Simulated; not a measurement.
# Os2O4, r2SCAN +U: a self-consistent calculation at fixed positions

Program: an electronic-structure code (development build), plane waves with its own PAW datasets. The cell is a known structure type with other elements put in, at an estimated volume. It was generated, and needn't be a real material.

## Input

Lengths are in Å, energies in eV and positions fractional. Keys for the starting density, mixing and convergence are left out.

```yaml
crystal:
  lattice:
    - [4.56555309, 0.0, 0.0]
    - [0.0, 4.56555309, 0.0]
    - [0.0, 0.0, 3.00117398]
  atoms:
    - { symbol: Os, position: [0.0, 0.0, 0.0], spin: 4.0 }
    - { symbol: Os, position: [0.5, 0.5, 0.5], spin: -4.0 }
    - { symbol: O, position: [0.304, 0.304, 0.0] }
    - { symbol: O, position: [0.696, 0.696, 0.0] }
    - { symbol: O, position: [0.804, 0.196, 0.5] }
    - { symbol: O, position: [0.196, 0.804, 0.5] }
kpoints:
  mp_grid: { grid: [4, 4, 6], shift: [0.5, 0.5, 0.5] }
magnetization:
  spin_polarized: true
scf:
  occupations: { method: gaussian, width: 0.0522 }
hamiltonian:
  pseudopotentials: { kind: paw }
  xc: r2scan
  hubbard:
    projectors: all-electron-ortho-atomic
    sites: [{ species: Os, l: d, u_eff: 1.92 }]
basis:
  ecutwfc: 500
```

## Result

- Free energy: -25061.9670 eV per cell, -4176.9945 eV per atom (its zero depends on the PAW datasets)
- Energy extrapolated to zero smearing: -25061.9670 eV per cell
- Valence electrons: 56
- k-points at the start of the run: 18
- Spin: collinear
- Total spin moment of the cell: about 0.0 μB

Electrons near each atom are the smooth valence density's integral over a sphere (radii in Å: Os 1.40, O 0.95). The spheres may overlap, only waves up to 11 Å⁻¹ are summed, and the values aren't ionic charges. The spin moments are the program's own, from other spheres that don't overlap.

| Atom | Electrons | Spin moment, μB |
|---|---|---|
| Os 1 | 15.59 | 0.86 |
| Os 2 | 15.59 | -0.86 |
| O 3 | 5.89 | -0.03 |
| O 4 | 5.89 | -0.03 |
| O 5 | 5.89 | 0.03 |
| O 6 | 5.89 | 0.03 |

Long-wave Fourier components of the smooth valence density, as its integral over the cell times exp(-iG·r), in electrons:

| h k l | d, Å | Re | Im |
|---|---|---|---|
| 1 1 0 | 3.228 | 21.1 | 0.00 |
| 1 -1 0 | 3.228 | 21.1 | 0.00 |
| 0 1 1 | 2.508 | 9.46 | 0.00 |
| 0 1 -1 | 2.508 | 9.46 | 0.00 |
| 1 0 1 | 2.508 | 9.46 | 0.00 |
| 1 0 -1 | 2.508 | 9.46 | 0.00 |
| 0 2 0 | 2.283 | 1.90 | 0.00 |
| 2 0 0 | 2.283 | 1.90 | 0.00 |
| 1 1 1 | 2.198 | -12.0 | 0.00 |
| 1 1 -1 | 2.198 | -12.0 | 0.00 |
| 1 -1 1 | 2.198 | 12.0 | 0.00 |
| 1 -1 -1 | 2.198 | 12.0 | 0.00 |
| 1 2 0 | 2.042 | 7.61 | 0.00 |
| 1 -2 0 | 2.042 | -7.61 | 0.00 |

This state isn't known to be the ground state.
